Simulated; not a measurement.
# TiK2Cl6, a composed functional: a self-consistent calculation at fixed positions

Program: an electronic-structure code (development build), plane waves with its own PAW datasets. The cell is a slab in vacuum. It was generated, and needn't be a real material.

## Input

Lengths are in Å, energies in eV and positions fractional. Keys for the starting density, mixing and convergence are left out.

```yaml
crystal:
  lattice:
    - [6.911515, 0.0, 0.0]
    - [3.441634, 6.073167, 0.0]
    - [0.0, 0.0, 13.910154]
  atoms:
    - { symbol: Ti, position: [0.155969, 0.174115, 0.196895] }
    - { symbol: K, position: [0.524424, 0.50263, 0.283463] }
    - { symbol: K, position: [0.813142, 0.829461, 0.109478] }
    - { symbol: Cl, position: [0.020533, 0.985631, 0.309803] }
    - { symbol: Cl, position: [0.034826, 0.468556, 0.301859] }
    - { symbol: Cl, position: [0.33454, 0.314493, 0.106105] }
    - { symbol: Cl, position: [0.318182, 0.845414, 0.096222] }
    - { symbol: Cl, position: [0.854882, 0.337617, 0.109984] }
    - { symbol: Cl, position: [0.507855, 0.974886, 0.296349] }
kpoints:
  mp_grid: { grid: [3, 3, 1], shift: [0.0, 0.5, 0.0] }
magnetization:
  spin_polarized: true
scf:
  occupations: { method: gaussian, width: 0.0159 }
hamiltonian:
  pseudopotentials: { kind: paw }
  xc: { exchange: { rpw86: 0.84, slater: 0.16 }, correlation: pbe }
basis:
  ecutwfc: 420
```

## Result

- Free energy: -12110.6188 eV per cell, -1345.6243 eV per atom (its zero depends on the PAW datasets)
- Energy extrapolated to zero smearing: -12110.6188 eV per cell
- Valence electrons: 72
- k-points at the start of the run: 5
- Spin: collinear, with every site's spin moment under 0.01 μB

Electrons near each atom are the smooth valence density's integral over a sphere (radii in Å: Ti 1.40, K 1.40, Cl 1.28). The spheres may overlap, only waves up to 11 Å⁻¹ are summed, and the values aren't ionic charges.

| Atom | Electrons |
|---|---|
| Ti 1 | 11.05 |
| K 2 | 7.79 |
| K 3 | 7.78 |
| Cl 4 | 6.16 |
| Cl 5 | 6.21 |
| Cl 6 | 6.23 |
| Cl 7 | 6.20 |
| Cl 8 | 6.27 |
| Cl 9 | 6.19 |

Long-wave Fourier components of the smooth valence density, as its integral over the cell times exp(-iG·r), in electrons:

| h k l | d, Å | Re | Im |
|---|---|---|---|
| 0 0 1 | 13.910 | 18.1 | -56.6 |
| 0 0 2 | 6.955 | -23.8 | -17.4 |
| 0 1 0 | 6.073 | 4.89 | -7.70 |
| 1 0 0 | 6.013 | 5.07 | -8.23 |
| 1 1 0 | 6.001 | -6.53 | -11.0 |
| 0 1 1 | 5.566 | -5.35 | -5.70 |
| 0 1 -1 | 5.566 | 9.69 | 1.41 |
| 1 0 1 | 5.519 | -5.69 | -6.24 |
| 1 0 -1 | 5.519 | 8.72 | 2.15 |
| 1 1 1 | 5.510 | -13.5 | 2.54 |
| 1 1 -1 | 5.510 | 6.12 | -7.81 |
| 0 0 3 | 4.637 | 0.19 | -1.36 |
| 0 1 2 | 4.575 | -5.07 | 3.58 |
| 0 1 -2 | 4.575 | 3.82 | 9.80 |

This state isn't known to be the ground state.
